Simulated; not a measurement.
# C, PBE: a self-consistent calculation at fixed positions

Program: an electronic-structure code (development build), plane waves with its own PAW datasets. The system is an isolated atom, molecule or cluster in a periodic box.

## Input

Lengths are in Å, energies in eV and positions fractional. Keys for the starting density, mixing and convergence are left out.

```yaml
crystal:
  lattice:
    - [6.174343, 0.0, 0.0]
    - [0.0, 7.845475, 0.0]
    - [0.0, 0.0, 9.205112]
  atoms:
    - { symbol: C, position: [0.956442, 0.111219, 0.190672] }
kpoints:
  mp_grid: { grid: [1, 1, 1], shift: [0.0, 0.0, 0.0] }
magnetization:
  spin_polarized: false
scf:
  occupations: { method: fermi_dirac }
  lower_state_search: "off"
hamiltonian:
  pseudopotentials: { kind: paw }
  xc: pbe
basis:
  ecutwfc: 420
```

## Result

- Free energy: -242.0772 eV per cell, -242.0772 eV per atom (its zero depends on the PAW datasets)
- Energy extrapolated to zero smearing: -241.8863 eV per cell
- Valence electrons: 4
- k-points at the start of the run: 1
- Spin: not polarised

Electrons near each atom are the smooth valence density's integral over a sphere (radii in Å: C 1.06). The spheres may overlap, only waves up to 11 Å⁻¹ are summed, and the values aren't ionic charges.

| Atom | Electrons |
|---|---|
| C 1 | 2.86 |

Long-wave Fourier components of the smooth valence density, as its integral over the cell times exp(-iG·r), in electrons:

| h k l | d, Å | Re | Im |
|---|---|---|---|
| 0 0 1 | 9.205 | 1.35 | -3.45 |
| 0 1 0 | 7.846 | 2.75 | -2.31 |
| 1 0 0 | 6.174 | 3.27 | 0.92 |
| 0 1 1 | 5.971 | -1.07 | -3.16 |
| 0 1 -1 | 5.971 | 2.93 | 1.60 |
| 1 0 1 | 5.128 | 1.90 | -2.52 |
| 1 0 -1 | 5.128 | 0.31 | 3.14 |
| 1 1 0 | 4.852 | 2.80 | -1.27 |
| 1 -1 0 | 4.852 | 1.73 | 2.54 |
| 0 0 2 | 4.603 | -2.18 | -2.02 |
| 1 1 1 | 4.292 | -0.15 | -2.86 |
| 1 1 -1 | 4.292 | 2.05 | 2.00 |
| 1 -1 1 | 4.292 | 2.79 | -0.64 |
| 1 -1 -1 | 4.292 | -1.62 | 2.36 |

This state isn't known to be the ground state.
